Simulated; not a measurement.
# CsMn2O3, a composed functional: a self-consistent calculation at fixed positions

Program: an electronic-structure code (development build), plane waves with its own PAW datasets. The cell is a known structure type with other elements put in, then strained and with its atoms displaced. It was generated, and needn't be a real material.

## Input

Lengths are in Å, energies in eV and positions fractional. Keys for the starting density, mixing and convergence are left out.

```yaml
crystal:
  lattice:
    - [-0.094492, 0.003803, 3.670793]
    - [0.053976, -4.5048, -0.004694]
    - [6.064687, 2.183001, -1.978924]
  atoms:
    - { symbol: Cs, position: [0.499749, 0.984912, 0.006208] }
    - { symbol: Mn, position: [0.186676, 0.677566, 0.375408], spin: 4.5 }
    - { symbol: Mn, position: [0.811585, 0.311294, 0.619751], spin: -4.5 }
    - { symbol: O, position: [0.19021, 0.202698, 0.405683] }
    - { symbol: O, position: [0.777297, 0.7815, 0.58977] }
    - { symbol: O, position: [0.011655, 0.515074, 0.999534] }
kpoints:
  mp_grid: { grid: [5, 4, 3], shift: [0, 0, 0] }
magnetization:
  spin_polarized: true
scf:
  occupations: { method: gaussian, width: 0.0838 }
hamiltonian:
  pseudopotentials: { kind: paw }
  xc:
    exchange: pbe
    correlation: pbe
    exx: { coeff: 0.137, omega: 0.216 }
total_charge: -1
basis:
  ecutwfc: 420
```

## Result

- Free energy: -15164.0581 eV per cell, -2527.3430 eV per atom (its zero depends on the PAW datasets)
- Energy extrapolated to zero smearing: -15164.0581 eV per cell
- Valence electrons: 58
- k-points at the start of the run: 31
- Spin: collinear
- Total spin moment of the cell: about 0.0 μB

Electrons near each atom are the smooth valence density's integral over a sphere (radii in Å: Cs 1.40, Mn 1.40, O 0.95). The spheres may overlap, only waves up to 11 Å⁻¹ are summed, and the values aren't ionic charges. The spin moments are the program's own, from other spheres that don't overlap.

| Atom | Electrons | Spin moment, μB |
|---|---|---|
| Cs 1 | 6.83 | 0.00 |
| Mn 2 | 14.00 | 4.13 |
| Mn 3 | 13.97 | -4.17 |
| O 4 | 5.65 | -0.03 |
| O 5 | 5.65 | 0.03 |
| O 6 | 5.61 | 0.00 |

Long-wave Fourier components of the smooth valence density, as its integral over the cell times exp(-iG·r), in electrons:

| h k l | d, Å | Re | Im |
|---|---|---|---|
| 0 0 1 | 6.037 | -16.3 | -0.68 |
| 0 1 0 | 4.252 | -7.60 | 0.77 |
| 0 1 -1 | 4.188 | -5.15 | 1.13 |
| 1 0 -1 | 3.559 | 12.3 | -0.36 |
| 1 0 0 | 3.462 | 12.3 | -0.05 |
| 0 1 1 | 3.036 | 10.9 | 1.11 |
| 0 0 2 | 3.019 | 12.2 | -0.08 |
| 0 1 -2 | 2.967 | 9.59 | 0.87 |
| 1 -1 0 | 2.846 | -18.3 | 1.21 |
| 1 1 -1 | 2.842 | -18.3 | 1.10 |
| 1 0 -2 | 2.781 | -22.8 | -0.58 |
| 1 0 1 | 2.646 | -21.8 | -1.29 |
| 1 -1 -1 | 2.628 | 0.00 | -0.83 |
| 1 1 -2 | 2.596 | 1.57 | -0.32 |

This state isn't known to be the ground state.
